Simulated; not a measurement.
# SbYbPdCe2Zn4Mg2, r2SCAN: a self-consistent calculation at fixed positions

Program: an electronic-structure code (development build), plane waves with its own PAW datasets. The cell is a stack of two films. It was generated, and needn't be a real material.

## Input

Lengths are in Å, energies in eV and positions fractional. Keys for the starting density, mixing and convergence are left out.

```yaml
crystal:
  lattice:
    - [5.003615, -0.069031, 0.032353]
    - [2.56159, -4.162362, 0.118652]
    - [0.087312, -0.319339, 13.031495]
  atoms:
    - { symbol: Sb, position: [0.704587, 0.746078, 0.194305] }
    - { symbol: Yb, position: [0.047766, 0.064143, 0.067702] }
    - { symbol: Pd, position: [0.361693, 0.386901, 0.130561] }
    - { symbol: Ce, position: [0.647857, 0.633755, 0.475447] }
    - { symbol: Ce, position: [0.970693, 0.966193, 0.829311] }
    - { symbol: Zn, position: [0.955285, 0.97933, 0.576484] }
    - { symbol: Zn, position: [0.300826, 0.302789, 0.912781] }
    - { symbol: Zn, position: [0.281725, 0.320151, 0.398238] }
    - { symbol: Zn, position: [0.642563, 0.622864, 0.742016] }
    - { symbol: Mg, position: [0.948603, 0.990545, 0.307672] }
    - { symbol: Mg, position: [0.278684, 0.323697, 0.656128] }
kpoints:
  mp_grid: { grid: [4, 5, 2], shift: [0.5, 0.0, 0.0] }
magnetization:
  spin_polarized: false
scf:
  occupations: { method: fermi_dirac }
  lower_state_search: standard
hamiltonian:
  pseudopotentials: { kind: paw }
  xc: r2scan
basis:
  ecutwfc: 500
```

## Result

- Free energy: -57627.0176 eV per cell, -5238.8198 eV per atom (its zero depends on the PAW datasets)
- Energy extrapolated to zero smearing: -57626.7209 eV per cell
- Valence electrons: 149
- k-points at the start of the run: 20
- Spin: not polarised

Electrons near each atom are the smooth valence density's integral over a sphere (radii in Å: Sb 1.40, Yb 1.40, Pd 1.40, Ce 1.40, Zn 1.40, Mg 1.40). The spheres may overlap, only waves up to 11 Å⁻¹ are summed, and the values aren't ionic charges.

| Atom | Electrons |
|---|---|
| Sb 1 | 13.18 |
| Yb 2 | 22.07 |
| Pd 3 | 17.26 |
| Ce 4 | 9.29 |
| Ce 5 | 9.35 |
| Zn 6 | 11.17 |
| Zn 7 | 11.19 |
| Zn 8 | 11.19 |
| Zn 9 | 11.17 |
| Mg 10 | 8.89 |
| Mg 11 | 8.83 |

Long-wave Fourier components of the smooth valence density, as its integral over the cell times exp(-iG·r), in electrons:

| h k l | d, Å | Re | Im |
|---|---|---|---|
| 0 0 1 | 13.019 | 13.2 | -12.7 |
| 0 0 2 | 6.509 | 0.34 | -22.4 |
| 0 0 3 | 4.340 | -11.2 | -20.0 |
| 1 1 0 | 4.330 | 2.36 | 8.10 |
| 1 0 0 | 4.225 | 13.1 | -13.0 |
| 1 1 1 | 4.154 | 12.6 | 0.20 |
| 0 1 0 | 4.123 | 8.30 | -15.9 |
| 1 1 -1 | 4.065 | 0.56 | -2.55 |
| 1 0 -1 | 4.036 | 6.70 | -11.2 |
| 1 0 1 | 4.001 | 3.95 | -15.1 |
| 0 1 1 | 3.987 | 6.11 | -16.7 |
| 0 1 -1 | 3.876 | 8.63 | -6.74 |
| 1 1 2 | 3.667 | 6.39 | -11.5 |
| 1 0 -2 | 3.568 | 11.1 | -13.9 |

This state isn't known to be the ground state.
